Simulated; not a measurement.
# Cd6Dy2, a composed functional +U: a self-consistent calculation at fixed positions

Program: an electronic-structure code (development build), plane waves with its own PAW datasets. The cell is a known structure type with other elements put in, at an estimated volume. It was generated, and needn't be a real material.

## Input

Lengths are in Å, energies in eV and positions fractional. Keys for the starting density, mixing and convergence are left out.

```yaml
crystal:
  lattice:
    - [3.448573, 5.433125, 0.0]
    - [3.448573, -5.433125, 0.0]
    - [0.0, 0.0, -4.805121]
  atoms:
    - { symbol: Cd, position: [0.3079, 0.1179, 0.75] }
    - { symbol: Cd, position: [0.6921, 0.8821, 0.25] }
    - { symbol: Cd, position: [0.1179, 0.3079, 0.25] }
    - { symbol: Cd, position: [0.8821, 0.6921, 0.75] }
    - { symbol: Cd, position: [0.8249, 0.1751, 0.75] }
    - { symbol: Cd, position: [0.1751, 0.8249, 0.25] }
    - { symbol: Dy, position: [0.3679, 0.6321, 0.75], spin: 5.0 }
    - { symbol: Dy, position: [0.6321, 0.3679, 0.25], spin: 5.0 }
kpoints:
  mp_grid: { grid: [3, 3, 4], shift: [0.5, 0.5, 0.5] }
magnetization:
  spin_polarized: true
scf:
  occupations: { method: fermi_dirac }
hamiltonian:
  pseudopotentials: { kind: paw }
  xc: { exchange: slater, correlation: lda }
  hubbard:
    sites: [{ species: Dy, l: f, u_eff: 3.46 }]
    projectors: all-electron-ortho-atomic
basis:
  ecutwfc: 420
```

## Result

- Free energy: -69489.1899 eV per cell, -8686.1487 eV per atom (its zero depends on the PAW datasets)
- Energy extrapolated to zero smearing: -69489.0434 eV per cell
- Valence electrons: 160
- k-points at the start of the run: 8
- Spin: collinear
- Total spin moment of the cell: about 9.8 μB

Electrons near each atom are the smooth valence density's integral over a sphere (radii in Å: Cd 1.40, Dy 1.40). The spheres may overlap, only waves up to 11 Å⁻¹ are summed, and the values aren't ionic charges. The spin moments are the program's own, from other spheres that don't overlap.

| Atom | Electrons | Spin moment, μB |
|---|---|---|
| Cd 1 | 18.85 | 0.01 |
| Cd 2 | 18.85 | 0.01 |
| Cd 3 | 18.85 | 0.01 |
| Cd 4 | 18.85 | 0.01 |
| Cd 5 | 18.82 | 0.01 |
| Cd 6 | 18.82 | 0.01 |
| Dy 7 | 17.80 | 4.76 |
| Dy 8 | 17.80 | 4.76 |

Long-wave Fourier components of the smooth valence density, as its integral over the cell times exp(-iG·r), in electrons:

| h k l | d, Å | Re | Im |
|---|---|---|---|
| 0 1 0 | 5.823 | 6.43 | 0.00 |
| 1 0 0 | 5.823 | 6.43 | 0.00 |
| 1 -1 0 | 5.433 | 2.15 | 0.00 |
| 0 1 1 | 3.706 | -1.90 | 0.00 |
| 0 1 -1 | 3.706 | 1.90 | 0.00 |
| 1 0 1 | 3.706 | 1.90 | 0.00 |
| 1 0 -1 | 3.706 | -1.90 | 0.00 |
| 1 -1 1 | 3.599 | 3.53 | 0.00 |
| 1 -1 -1 | 3.599 | -3.53 | 0.00 |
| 1 1 0 | 3.449 | 4.44 | 0.00 |
| 1 -2 0 | 3.207 | -9.78 | 0.00 |
| 2 -1 0 | 3.207 | -9.78 | 0.00 |
| 0 2 0 | 2.912 | -35.0 | 0.00 |
| 2 0 0 | 2.912 | -35.0 | 0.00 |

This state isn't known to be the ground state. An open f shell has many self-consistent states, and a run often ends in a higher one.
